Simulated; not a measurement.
# Na2MgC2O6, PBE: a self-consistent calculation at fixed positions

Program: an electronic-structure code (development build), plane waves with its own PAW datasets. The cell matches entry 9009293 of the Crystallography Open Database, at 1.020 times its volume per atom.

## Input

Lengths are in Å, energies in eV and positions fractional. Keys for the starting density, mixing and convergence are left out.

```yaml
crystal:
  lattice:
    - [2.489257, 4.311518, 0.0]
    - [-2.489257, 4.311518, 0.0]
    - [0.0, -2.874342, 5.509984]
  atoms:
    - { symbol: Na, position: [0.20144, 0.20144, 0.60432] }
    - { symbol: Na, position: [0.79856, 0.79856, 0.39568] }
    - { symbol: Mg, position: [0.0, 0.0, 0.0] }
    - { symbol: C, position: [0.59049, 0.59049, 0.77147] }
    - { symbol: C, position: [0.40951, 0.40951, 0.22853] }
    - { symbol: O, position: [0.79945, 0.29894, 0.76823] }
    - { symbol: O, position: [0.66984, 0.79945, 0.76823] }
    - { symbol: O, position: [0.29894, 0.66984, 0.76823] }
    - { symbol: O, position: [0.20055, 0.70106, 0.23177] }
    - { symbol: O, position: [0.33016, 0.20055, 0.23177] }
    - { symbol: O, position: [0.70106, 0.33016, 0.23177] }
kpoints:
  mp_grid: { grid: [4, 4, 3], shift: [0.5, 0.5, 0.0] }
magnetization:
  spin_polarized: false
scf:
  occupations: { method: fermi_dirac }
  lower_state_search: "off"
hamiltonian:
  pseudopotentials: { kind: paw }
  xc: pbe
basis:
  ecutwfc: 420
```

## Result

- Free energy: -8808.9815 eV per cell, -800.8165 eV per atom (its zero depends on the PAW datasets)
- Energy extrapolated to zero smearing: -8808.9815 eV per cell
- Valence electrons: 72
- k-points at the start of the run: 24
- Spin: not polarised

Electrons near each atom are the smooth valence density's integral over a sphere (radii in Å: Na 1.40, Mg 1.40, C 1.06, O 0.95). The spheres may overlap, only waves up to 11 Å⁻¹ are summed, and the values aren't ionic charges.

| Atom | Electrons |
|---|---|
| Na 1 | 8.35 |
| Na 2 | 8.35 |
| Mg 3 | 9.49 |
| C 4 | 5.88 |
| C 5 | 5.88 |
| O 6 | 5.98 |
| O 7 | 5.98 |
| O 8 | 5.98 |
| O 9 | 5.98 |
| O 10 | 5.98 |
| O 11 | 5.98 |

Long-wave Fourier components of the smooth valence density, as its integral over the cell times exp(-iG·r), in electrons:

| h k l | d, Å | Re | Im |
|---|---|---|---|
| 0 0 1 | 5.510 | 0.72 | 0.00 |
| 0 1 0 | 4.172 | 2.99 | 0.00 |
| 1 0 0 | 4.172 | 2.99 | 0.00 |
| 1 1 -1 | 4.172 | 2.99 | 0.00 |
| 0 1 -1 | 3.823 | 6.21 | 0.00 |
| 1 0 -1 | 3.823 | 6.21 | 0.00 |
| 1 1 0 | 3.823 | 6.21 | 0.00 |
| 0 1 1 | 2.983 | 0.83 | 0.00 |
| 1 0 1 | 2.983 | 0.82 | 0.00 |
| 1 1 -2 | 2.983 | 0.83 | 0.00 |
| 0 0 2 | 2.755 | -18.4 | 0.00 |
| 1 1 1 | 2.623 | 27.9 | 0.00 |
| 0 1 -2 | 2.623 | 27.9 | 0.00 |
| 1 0 -2 | 2.623 | 27.9 | 0.00 |

This state isn't known to be the ground state.
